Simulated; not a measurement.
# Fe7Ba2Cu3Pr, PBE: a self-consistent calculation at fixed positions

Program: an electronic-structure code (development build), plane waves with its own PAW datasets. The cell is disordered. It was generated, and needn't be a real material.

## Input

Lengths are in Å, energies in eV and positions fractional. Keys for the starting density, mixing and convergence are left out.

```yaml
crystal:
  lattice:
    - [5.294533, -0.762123, -1.568026]
    - [1.081697, 6.15351, 0.52575]
    - [3.775427, -0.621474, 5.498794]
  atoms:
    - { symbol: Fe, position: [0.183699, 0.912366, 0.569816] }
    - { symbol: Fe, position: [0.627972, 0.254615, 0.997705] }
    - { symbol: Fe, position: [0.029288, 0.109416, 0.900456] }
    - { symbol: Fe, position: [0.3366, 0.554907, 0.00935] }
    - { symbol: Ba, position: [0.806697, 0.723622, 0.925355] }
    - { symbol: Ba, position: [0.275357, 0.332663, 0.385495] }
    - { symbol: Cu, position: [0.891735, 0.167364, 0.257766] }
    - { symbol: Fe, position: [0.167575, 0.442777, 0.77862] }
    - { symbol: Pr, position: [0.739817, 0.620009, 0.414026] }
    - { symbol: Fe, position: [0.413228, 0.972768, 0.893899] }
    - { symbol: Fe, position: [0.544187, 0.967243, 0.258512] }
    - { symbol: Cu, position: [0.553627, 0.272916, 0.672576] }
    - { symbol: Cu, position: [0.15579, 0.870615, 0.232692] }
kpoints:
  mp_grid: { grid: [4, 3, 3], shift: [0.5, 0.0, 0.0] }
magnetization:
  spin_polarized: false
scf:
  occupations: { method: fermi_dirac }
  lower_state_search: "off"
hamiltonian:
  pseudopotentials: { kind: paw }
  xc: pbe
basis:
  ecutwfc: 420
```

## Result

- Free energy: -70058.7429 eV per cell, -5389.1341 eV per atom (its zero depends on the PAW datasets)
- Energy extrapolated to zero smearing: -70058.1728 eV per cell
- Valence electrons: 202
- k-points at the start of the run: 18
- Spin: not polarised

Electrons near each atom are the smooth valence density's integral over a sphere (radii in Å: Fe 1.40, Ba 1.40, Cu 1.40, Pr 1.40). The spheres may overlap, only waves up to 11 Å⁻¹ are summed, and the values aren't ionic charges.

| Atom | Electrons |
|---|---|
| Fe 1 | 15.55 |
| Fe 2 | 15.92 |
| Fe 3 | 15.99 |
| Fe 4 | 15.77 |
| Ba 5 | 7.73 |
| Ba 6 | 7.71 |
| Cu 7 | 18.71 |
| Fe 8 | 15.93 |
| Pr 9 | 10.58 |
| Fe 10 | 15.82 |
| Fe 11 | 15.97 |
| Cu 12 | 18.79 |
| Cu 13 | 18.94 |

Long-wave Fourier components of the smooth valence density, as its integral over the cell times exp(-iG·r), in electrons:

| h k l | d, Å | Re | Im |
|---|---|---|---|
| 0 0 1 | 6.334 | 26.3 | -3.55 |
| 0 1 0 | 6.251 | 30.6 | -23.1 |
| 1 0 0 | 5.286 | -8.87 | -22.0 |
| 1 0 1 | 4.894 | 8.64 | -14.1 |
| 0 1 1 | 4.631 | 18.9 | -30.7 |
| 0 1 -1 | 4.287 | -16.8 | 14.9 |
| 1 -1 0 | 4.074 | -16.7 | -10.8 |
| 1 1 0 | 3.999 | 30.5 | 4.52 |
| 1 1 1 | 3.935 | -6.95 | -8.11 |
| 1 -1 1 | 3.777 | 4.71 | 30.8 |
| 1 0 -1 | 3.543 | -21.5 | 7.75 |
| 1 0 2 | 3.202 | -17.9 | 10.3 |
| 0 0 2 | 3.167 | -17.4 | 15.9 |
| 1 -1 -1 | 3.158 | -18.7 | 15.1 |

This state isn't known to be the ground state.
